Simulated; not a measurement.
# Fe6Ga6Sc, r2SCAN: a self-consistent calculation at fixed positions

Program: an electronic-structure code (development build), plane waves with its own PAW datasets. The cell is a slab in vacuum. It was generated, and needn't be a real material.

## Input

Lengths are in Å, energies in eV and positions fractional. Keys for the starting density, mixing and convergence are left out.

```yaml
crystal:
  lattice:
    - [6.567033, 0.0, 0.0]
    - [1.386048, -6.179857, 0.0]
    - [0.0, 0.0, 15.127452]
  atoms:
    - { symbol: Fe, position: [0.228115, 0.723258, 0.026249] }
    - { symbol: Fe, position: [0.72118, 0.219516, 0.024658] }
    - { symbol: Ga, position: [0.570377, 0.601348, 0.279713] }
    - { symbol: Ga, position: [0.091296, 0.103962, 0.070876] }
    - { symbol: Ga, position: [0.490947, 0.185609, 0.165677] }
    - { symbol: Ga, position: [0.176308, 0.542727, 0.178416] }
    - { symbol: Sc, position: [0.845319, 0.854934, 0.168302] }
    - { symbol: Ga, position: [0.066989, 0.083121, 0.268824] }
    - { symbol: Ga, position: [0.570947, 0.584194, 0.064541] }
    - { symbol: Fe, position: [0.967812, 0.482338, 0.021345] }
    - { symbol: Fe, position: [0.82622, 0.343901, 0.176626] }
    - { symbol: Fe, position: [0.496746, 0.957437, 0.020397] }
    - { symbol: Fe, position: [0.338268, 0.830043, 0.172334] }
kpoints:
  mp_grid: { grid: [3, 3, 1], shift: [0.0, 0.5, 0.0] }
magnetization:
  spin_polarized: false
scf:
  occupations: { method: fermi_dirac }
  lower_state_search: "off"
hamiltonian:
  pseudopotentials: { kind: paw }
  xc: r2scan
basis:
  ecutwfc: 500
```

## Result

- Free energy: -51781.9696 eV per cell, -3983.2284 eV per atom (its zero depends on the PAW datasets)
- Energy extrapolated to zero smearing: -51781.5905 eV per cell
- Valence electrons: 185
- k-points at the start of the run: 5
- Spin: not polarised

Electrons near each atom are the smooth valence density's integral over a sphere (radii in Å: Fe 1.40, Ga 1.40, Sc 1.40). The spheres may overlap, only waves up to 11 Å⁻¹ are summed, and the values aren't ionic charges.

| Atom | Electrons |
|---|---|
| Fe 1 | 15.62 |
| Fe 2 | 15.57 |
| Ga 3 | 11.76 |
| Ga 4 | 12.18 |
| Ga 5 | 11.99 |
| Ga 6 | 12.11 |
| Sc 7 | 9.45 |
| Ga 8 | 11.84 |
| Ga 9 | 12.35 |
| Fe 10 | 15.37 |
| Fe 11 | 15.61 |
| Fe 12 | 15.46 |
| Fe 13 | 15.84 |

Long-wave Fourier components of the smooth valence density, as its integral over the cell times exp(-iG·r), in electrons:

| h k l | d, Å | Re | Im |
|---|---|---|---|
| 0 0 1 | 15.127 | 113 | -105 |
| 0 0 2 | 7.564 | 14.5 | -81.3 |
| 1 0 0 | 6.408 | -3.73 | -1.44 |
| 0 1 0 | 6.180 | -2.23 | 2.55 |
| 1 0 1 | 5.900 | -5.80 | 1.22 |
| 1 0 -1 | 5.900 | 0.33 | -1.43 |
| 0 1 1 | 5.721 | 0.47 | 2.36 |
| 0 1 -1 | 5.721 | -1.52 | -0.80 |
| 0 0 3 | 5.043 | 8.44 | -18.8 |
| 1 1 0 | 5.032 | 25.5 | -33.1 |
| 1 0 2 | 4.889 | -6.09 | 5.34 |
| 1 0 -2 | 4.889 | 1.35 | 2.55 |
| 0 1 2 | 4.786 | -0.72 | 0.76 |
| 0 1 -2 | 4.786 | 1.96 | 0.75 |

This state isn't known to be the ground state.
